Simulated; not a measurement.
# In8O12, a composed functional: a self-consistent calculation at fixed positions

Program: an electronic-structure code (development build), plane waves with its own PAW datasets. The cell is a slab in vacuum. It was generated, and needn't be a real material.

## Input

Lengths are in Å, energies in eV and positions fractional. Keys for the starting density, mixing and convergence are left out.

```yaml
crystal:
  lattice:
    - [5.543707, 0.0, 0.0]
    - [2.779159, -4.722825, 0.0]
    - [0.0, 0.0, 25.61603926]
  atoms:
    - { symbol: In, position: [0.051131, 0.048262, 0.48451452] }
    - { symbol: In, position: [0.712801, 0.69438, 0.66817665] }
    - { symbol: In, position: [0.052169, 0.052587, 0.36476037] }
    - { symbol: In, position: [0.719973, 0.703979, 0.54940013] }
    - { symbol: In, position: [0.380612, 0.377963, 0.45814546] }
    - { symbol: In, position: [0.044973, 0.043953, 0.64567491] }
    - { symbol: In, position: [0.726774, 0.711902, 0.39261016] }
    - { symbol: In, position: [0.377197, 0.378011, 0.57978698] }
    - { symbol: O, position: [0.747307, 0.353996, 0.4253836] }
    - { symbol: O, position: [0.41813, 1.0e-05, 0.61230733] }
    - { symbol: O, position: [0.34308, 0.04927, 0.42724087] }
    - { symbol: O, position: [0.011073, 0.704544, 0.61145778] }
    - { symbol: O, position: [0.058158, 0.73829, 0.42735738] }
    - { symbol: O, position: [0.71427, 0.401776, 0.61097938] }
    - { symbol: O, position: [0.014315, 0.424631, 0.33182335] }
    - { symbol: O, position: [0.672269, 0.086809, 0.52021083] }
    - { symbol: O, position: [0.432253, 0.714657, 0.33319065] }
    - { symbol: O, position: [0.082133, 0.379089, 0.51840603] }
    - { symbol: O, position: [0.720402, 0.010967, 0.33235191] }
    - { symbol: O, position: [0.380671, 0.676517, 0.51730802] }
kpoints:
  mp_grid: { grid: [4, 4, 1], shift: [0.0, 0.0, 0.0] }
magnetization:
  spin_polarized: false
scf:
  occupations: { method: cold, width: 0.2754 }
  lower_state_search: "off"
hamiltonian:
  pseudopotentials: { kind: paw }
  xc:
    exchange: { pbe: { weight: 1.0, kappa: 0.486, mu: 0.2392 } }
    correlation: pbe
efield:
  axis: 3
  dipole_correction: true
basis:
  ecutwfc: 420
```

## Result

- Free energy: -51608.3589 eV per cell, -2580.4179 eV per atom (its zero depends on the PAW datasets)
- Energy extrapolated to zero smearing: -51608.3367 eV per cell
- Valence electrons: 176
- k-points at the start of the run: 10
- Spin: not polarised

Electrons near each atom are the smooth valence density's integral over a sphere (radii in Å: In 1.40, O 0.95). The spheres may overlap, only waves up to 11 Å⁻¹ are summed, and the values aren't ionic charges.

| Atom | Electrons |
|---|---|
| In 1 | 11.70 |
| In 2 | 11.51 |
| In 3 | 11.59 |
| In 4 | 11.70 |
| In 5 | 11.77 |
| In 6 | 11.55 |
| In 7 | 11.69 |
| In 8 | 11.71 |
| O 9 | 5.68 |
| O 10 | 5.68 |
| O 11 | 5.70 |
| O 12 | 5.69 |
| O 13 | 5.70 |
| O 14 | 5.71 |
| O 15 | 5.37 |
| O 16 | 5.68 |
| O 17 | 5.35 |
| O 18 | 5.72 |
| O 19 | 5.35 |
| O 20 | 5.69 |

Long-wave Fourier components of the smooth valence density, as its integral over the cell times exp(-iG·r), in electrons:

| h k l | d, Å | Re | Im |
|---|---|---|---|
| 0 0 1 | 25.616 | -138 | -0.76 |
| 0 0 2 | 12.808 | 53.2 | 0.45 |
| 0 0 3 | 8.539 | 16.8 | 0.77 |
| 0 0 4 | 6.404 | -34.3 | -1.14 |
| 0 0 5 | 5.123 | 10.8 | -0.94 |
| 1 1 0 | 4.784 | -3.60 | -12.4 |
| 1 0 0 | 4.778 | 7.51 | 8.76 |
| 0 1 0 | 4.723 | 4.10 | 8.13 |
| 1 1 1 | 4.703 | 1.10 | 0.88 |
| 1 1 -1 | 4.703 | 1.76 | 9.11 |
| 1 0 1 | 4.697 | -7.17 | -7.13 |
| 1 0 -1 | 4.697 | 0.38 | 1.85 |
| 0 1 1 | 4.644 | -4.35 | -7.15 |
| 0 1 -1 | 4.644 | 2.45 | 2.33 |

This state isn't known to be the ground state.
